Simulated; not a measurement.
# O6F2Be4B2, a composed functional: a self-consistent calculation at fixed positions

Program: an electronic-structure code (development build), plane waves with its own PAW datasets. The cell is strained, with displaced atoms. It was generated, and needn't be a real material.

## Input

Lengths are in Å, energies in eV and positions fractional. Keys for the starting density, mixing and convergence are left out.

```yaml
crystal:
  lattice:
    - [3.938205, 2.285813, 0.021273]
    - [3.911306, -2.239231, -0.034678]
    - [2.623465, -0.089327, -8.459831]
  atoms:
    - { symbol: O, position: [0.065675, 0.935039, 0.252708] }
    - { symbol: O, position: [0.935815, 0.061914, 0.752213] }
    - { symbol: F, position: [0.493273, 0.006193, 0.000958] }
    - { symbol: F, position: [0.998004, 0.502546, 0.500029] }
    - { symbol: Be, position: [0.440128, 0.937137, 0.184053] }
    - { symbol: Be, position: [0.074681, 0.556013, 0.318068] }
    - { symbol: Be, position: [0.561705, 0.060477, 0.81976] }
    - { symbol: Be, position: [0.936512, 0.43312, 0.682918] }
    - { symbol: B, position: [0.745337, 0.254289, 0.253414] }
    - { symbol: B, position: [0.246946, 0.748223, 0.747586] }
    - { symbol: O, position: [0.561217, 0.743262, 0.750234] }
    - { symbol: O, position: [0.257122, 0.434291, 0.745758] }
    - { symbol: O, position: [0.434855, 0.256449, 0.246679] }
    - { symbol: O, position: [0.748992, 0.559528, 0.25096] }
kpoints:
  mp_grid: { grid: [5, 5, 2], shift: [0.5, 0.0, 0.5] }
magnetization:
  spin_polarized: false
scf:
  occupations: { method: fermi_dirac }
  lower_state_search: "off"
hamiltonian:
  pseudopotentials: { kind: paw }
  xc: { exchange: r2scan, correlation: pbesol }
basis:
  ecutwfc: 500
```

## Result

- Free energy: -5752.5685 eV per cell, -410.8978 eV per atom (its zero depends on the PAW datasets)
- Energy extrapolated to zero smearing: -5752.5685 eV per cell
- Valence electrons: 64
- k-points at the start of the run: 25
- Spin: not polarised

Electrons near each atom are the smooth valence density's integral over a sphere (radii in Å: O 0.95, F 0.96, Be 1.31, B 1.15). The spheres may overlap, only waves up to 11 Å⁻¹ are summed, and the values aren't ionic charges.

| Atom | Electrons |
|---|---|
| O 1 | 5.98 |
| O 2 | 6.00 |
| F 3 | 6.88 |
| F 4 | 6.88 |
| Be 5 | 4.54 |
| Be 6 | 4.59 |
| Be 7 | 4.51 |
| Be 8 | 4.55 |
| B 9 | 4.80 |
| B 10 | 4.84 |
| O 11 | 5.97 |
| O 12 | 6.01 |
| O 13 | 5.99 |
| O 14 | 6.01 |

Long-wave Fourier components of the smooth valence density, as the integral over the cell of the density times exp(-iG·r), in electrons:

| h k l | d, Å | Re | Im |
|---|---|---|---|
| 0 0 1 | 8.453 | -0.17 | -0.05 |
| 0 0 2 | 4.227 | -25.1 | -0.12 |
| 1 0 0 | 3.905 | -0.35 | -0.39 |
| 1 1 1 | 3.880 | -0.11 | 0.11 |
| 0 1 0 | 3.841 | -0.52 | -0.26 |
| 0 1 1 | 3.751 | 9.13 | -0.33 |
| 1 1 0 | 3.746 | -8.23 | 0.04 |
| 1 0 1 | 3.741 | -9.24 | -0.29 |
| 1 0 -1 | 3.377 | -16.4 | -0.08 |
| 1 1 2 | 3.341 | -16.6 | 0.50 |
| 0 1 -1 | 3.288 | 16.4 | -0.50 |
| 0 1 2 | 3.126 | 0.18 | 0.35 |
| 1 1 -1 | 3.100 | 0.01 | -0.19 |
| 1 0 2 | 3.081 | -0.10 | 0.49 |

This state isn't known to be the ground state.
